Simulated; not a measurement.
# VC, a composed functional: a self-consistent calculation at fixed positions

Program: an electronic-structure code (development build), plane waves with its own PAW datasets. The cell is a known structure type with other elements put in, then strained and with its atoms displaced. It was generated, and needn't be a real material.

## Input

Lengths are in Å, energies in eV and positions fractional. Keys for the starting density, mixing and convergence are left out.

```yaml
crystal:
  lattice:
    - [-0.038015, 2.167325, 2.161416]
    - [2.120039, 0.054393, 2.069008]
    - [2.124392, 2.079271, 0.05004]
  atoms:
    - { symbol: V, position: [0.995464, 0.031369, 0.957486] }
    - { symbol: C, position: [0.498851, 0.471485, 0.519663] }
kpoints:
  mp_grid: { grid: [5, 5, 5], shift: [0, 0, 0] }
magnetization:
  spin_polarized: false
scf:
  occupations: { method: fermi_dirac }
hamiltonian:
  pseudopotentials: { kind: paw }
  xc: { exchange: pbesol, correlation: pbesol, exx: { coeff: 0.069 } }
basis:
  ecutwfc: 420
```

## Result

The hybrid ran on the mesh above. Its free energy and density were then corrected to a 7×7×7 mesh, by adding the change that a PBEsol run showed between the two meshes.

- Free energy: -3134.8810 eV per cell, -1567.4405 eV per atom (its zero depends on the PAW datasets)
- Valence electrons: 17
- k-points at the start of the run: 63
- Spin: not polarised

Electrons near each atom are the smooth valence density's integral over a sphere (radii in Å: V 1.40, C 1.06). The spheres may overlap, only waves up to 11 Å⁻¹ are summed, and the values aren't ionic charges.

| Atom | Electrons |
|---|---|
| V 1 | 12.97 |
| C 2 | 3.96 |

Long-wave Fourier components of the smooth valence density, as the integral over the cell of the density times exp(-iG·r), in electrons:

| h k l | d, Å | Re | Im |
|---|---|---|---|
| 1 0 0 | 2.520 | 5.29 | 0.19 |
| 1 1 1 | 2.461 | 5.17 | 0.58 |
| 0 0 1 | 2.381 | 4.85 | 2.05 |
| 0 1 0 | 2.375 | 4.97 | -1.68 |
| 0 1 1 | 2.141 | 7.50 | 0.51 |
| 1 0 1 | 2.092 | 7.00 | 1.56 |
| 1 1 0 | 2.086 | 7.11 | -0.73 |
| 2 1 1 | 1.530 | 4.22 | 0.51 |
| 1 0 -1 | 1.509 | 4.08 | -0.80 |
| 1 -1 0 | 1.508 | 4.08 | 0.73 |
| 1 1 2 | 1.485 | 3.81 | 1.25 |
| 1 2 1 | 1.480 | 3.99 | -0.23 |
| 0 1 -1 | 1.430 | 3.35 | -1.37 |
| 1 -1 -1 | 1.306 | 2.60 | -0.10 |

This state isn't known to be the ground state.
